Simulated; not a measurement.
# Sn4Co4Er4, PBE: a self-consistent calculation at fixed positions

Program: an electronic-structure code (development build), plane waves with its own PAW datasets. The cell is strained, with displaced atoms. It was generated, and needn't be a real material.

## Input

Lengths are in Å, energies in eV and positions fractional. Keys for the starting density, mixing and convergence are left out.

```yaml
crystal:
  lattice:
    - [7.15191, 0.11623, -0.03811]
    - [0.073581, 4.508293, -0.026706]
    - [-0.039956, -0.044228, 7.637143]
  atoms:
    - { symbol: Sn, position: [0.775414, 0.26794, 0.604304] }
    - { symbol: Sn, position: [0.724461, 0.710395, 0.119428] }
    - { symbol: Sn, position: [0.274778, 0.221159, 0.844896] }
    - { symbol: Sn, position: [0.258099, 0.74604, 0.382163] }
    - { symbol: Co, position: [0.125028, 0.241577, 0.562765] }
    - { symbol: Co, position: [0.376878, 0.759415, 0.064387] }
    - { symbol: Co, position: [0.640138, 0.222142, 0.95776] }
    - { symbol: Co, position: [0.844788, 0.757704, 0.458704] }
    - { symbol: Er, position: [0.021087, 0.274679, 0.196852] }
    - { symbol: Er, position: [0.484421, 0.750273, 0.677358] }
    - { symbol: Er, position: [0.530865, 0.236954, 0.347045] }
    - { symbol: Er, position: [0.988018, 0.717856, 0.842121] }
kpoints:
  mp_grid: { grid: [3, 4, 3], shift: [0.0, 0.0, 0.0] }
magnetization:
  spin_polarized: false
scf:
  occupations: { method: fermi_dirac }
  lower_state_search: "off"
hamiltonian:
  pseudopotentials: { kind: paw }
  xc: pbe
basis:
  ecutwfc: 420
```

## Result

- Free energy: -92947.3454 eV per cell, -7745.6121 eV per atom (its zero depends on the PAW datasets)
- Energy extrapolated to zero smearing: -92946.1416 eV per cell
- Valence electrons: 212
- k-points at the start of the run: 19
- Spin: not polarised

Electrons near each atom are the smooth valence density's integral over a sphere (radii in Å: Sn 1.40, Co 1.39, Er 1.40). The spheres may overlap, only waves up to 11 Å⁻¹ are summed, and the values aren't ionic charges.

| Atom | Electrons |
|---|---|
| Sn 1 | 12.62 |
| Sn 2 | 12.56 |
| Sn 3 | 12.51 |
| Sn 4 | 12.49 |
| Co 5 | 16.65 |
| Co 6 | 16.48 |
| Co 7 | 16.44 |
| Co 8 | 16.53 |
| Er 9 | 20.02 |
| Er 10 | 20.15 |
| Er 11 | 20.17 |
| Er 12 | 20.06 |

Long-wave Fourier components of the smooth valence density, as its integral over the cell times exp(-iG·r), in electrons:

| h k l | d, Å | Re | Im |
|---|---|---|---|
| 0 0 1 | 7.636 | -5.96 | 0.35 |
| 1 0 0 | 7.149 | -3.74 | 3.72 |
| 1 0 -1 | 5.246 | -9.72 | -2.04 |
| 1 0 1 | 5.192 | -2.39 | 0.84 |
| 0 1 0 | 4.506 | -2.10 | 0.04 |
| 0 1 -1 | 3.901 | 11.2 | 5.11 |
| 1 1 0 | 3.869 | -7.75 | -9.04 |
| 0 1 1 | 3.862 | -14.0 | 8.27 |
| 0 0 2 | 3.818 | 8.77 | 0.94 |
| 1 -1 0 | 3.757 | -9.36 | 2.38 |
| 2 0 0 | 3.574 | 18.7 | -1.67 |
| 1 1 -1 | 3.473 | 6.53 | 6.64 |
| 1 1 1 | 3.430 | 3.13 | -1.38 |
| 1 0 -2 | 3.382 | -7.83 | 11.4 |

This state isn't known to be the ground state.
